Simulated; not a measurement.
# Na2CdPbIr2H2I2, r2SCAN: a self-consistent calculation at fixed positions

Program: an electronic-structure code (development build), plane waves with its own PAW datasets. The cell is a stack of two films. It was generated, and needn't be a real material.

## Input

Lengths are in Å, energies in eV and positions fractional. Keys for the starting density, mixing and convergence are left out.

```yaml
crystal:
  lattice:
    - [7.289596, -0.042598, 0.03646]
    - [0.028174, -4.911525, 0.019953]
    - [0.038835, -0.032133, 7.864915]
  atoms:
    - { symbol: Na, position: [0.259927, 0.394092, 0.190049] }
    - { symbol: Cd, position: [0.508585, 0.918557, 0.19858] }
    - { symbol: Pb, position: [0.758963, 0.411049, 0.205435] }
    - { symbol: Na, position: [0.001748, 0.914917, 0.186364] }
    - { symbol: Ir, position: [0.261866, 0.400494, 0.802614], spin: 1.0 }
    - { symbol: Ir, position: [0.864801, 0.871509, 0.614226], spin: 1.0 }
    - { symbol: H, position: [0.081664, 0.870271, 0.819857] }
    - { symbol: H, position: [0.089627, 0.390238, 0.573404] }
    - { symbol: I, position: [0.75052, 0.380702, 0.831271] }
    - { symbol: I, position: [0.383933, 0.857952, 0.567756] }
kpoints:
  mp_grid: { grid: [3, 4, 3], shift: [0.5, 0.0, 0.5] }
magnetization:
  spin_polarized: true
scf:
  occupations: { method: fermi_dirac, width: 0.023 }
hamiltonian:
  pseudopotentials: { kind: paw }
  xc: r2scan
basis:
  ecutwfc: 500
```

## Result

- Free energy: -62141.3674 eV per cell, -6214.1367 eV per atom (its zero depends on the PAW datasets)
- Energy extrapolated to zero smearing: -62141.3629 eV per cell
- Valence electrons: 122
- k-points at the start of the run: 19
- Spin: collinear
- Total spin moment of the cell: about 2.9 μB

Electrons near each atom are the smooth valence density's integral over a sphere (radii in Å: Na 1.40, Cd 1.40, Pb 1.40, Ir 1.40, H 0.66, I 1.40). The spheres may overlap, only waves up to 11 Å⁻¹ are summed, and the values aren't ionic charges. The spin moments are the program's own, from other spheres that don't overlap.

| Atom | Electrons | Spin moment, μB |
|---|---|---|
| Na 1 | 8.25 | -0.01 |
| Cd 2 | 18.66 | -0.04 |
| Pb 3 | 12.01 | -0.07 |
| Na 4 | 8.23 | -0.02 |
| Ir 5 | 15.36 | 1.05 |
| Ir 6 | 15.34 | 1.12 |
| H 7 | 0.49 | -0.16 |
| H 8 | 0.49 | -0.18 |
| I 9 | 15.01 | 0.10 |
| I 10 | 14.99 | 0.06 |

Long-wave Fourier components of the smooth valence density, as its integral over the cell times exp(-iG·r), in electrons:

| h k l | d, Å | Re | Im |
|---|---|---|---|
| 0 0 1 | 7.864 | 2.03 | 1.15 |
| 1 0 0 | 7.289 | -10.8 | 5.29 |
| 1 0 1 | 5.372 | 2.26 | 14.5 |
| 1 0 -1 | 5.320 | -3.45 | -7.44 |
| 0 1 0 | 4.911 | 3.09 | 5.07 |
| 0 1 1 | 4.181 | -12.8 | -35.3 |
| 0 1 -1 | 4.151 | -24.2 | -6.76 |
| 1 1 0 | 4.095 | -5.96 | -4.12 |
| 1 -1 0 | 4.051 | -8.12 | 5.34 |
| 0 0 2 | 3.932 | -37.1 | -28.0 |
| 1 1 1 | 3.650 | -9.19 | 8.17 |
| 2 0 0 | 3.644 | -16.3 | 23.8 |
| 1 1 -1 | 3.614 | 10.7 | -7.44 |
| 1 -1 -1 | 3.603 | -1.28 | -13.2 |

This state isn't known to be the ground state.
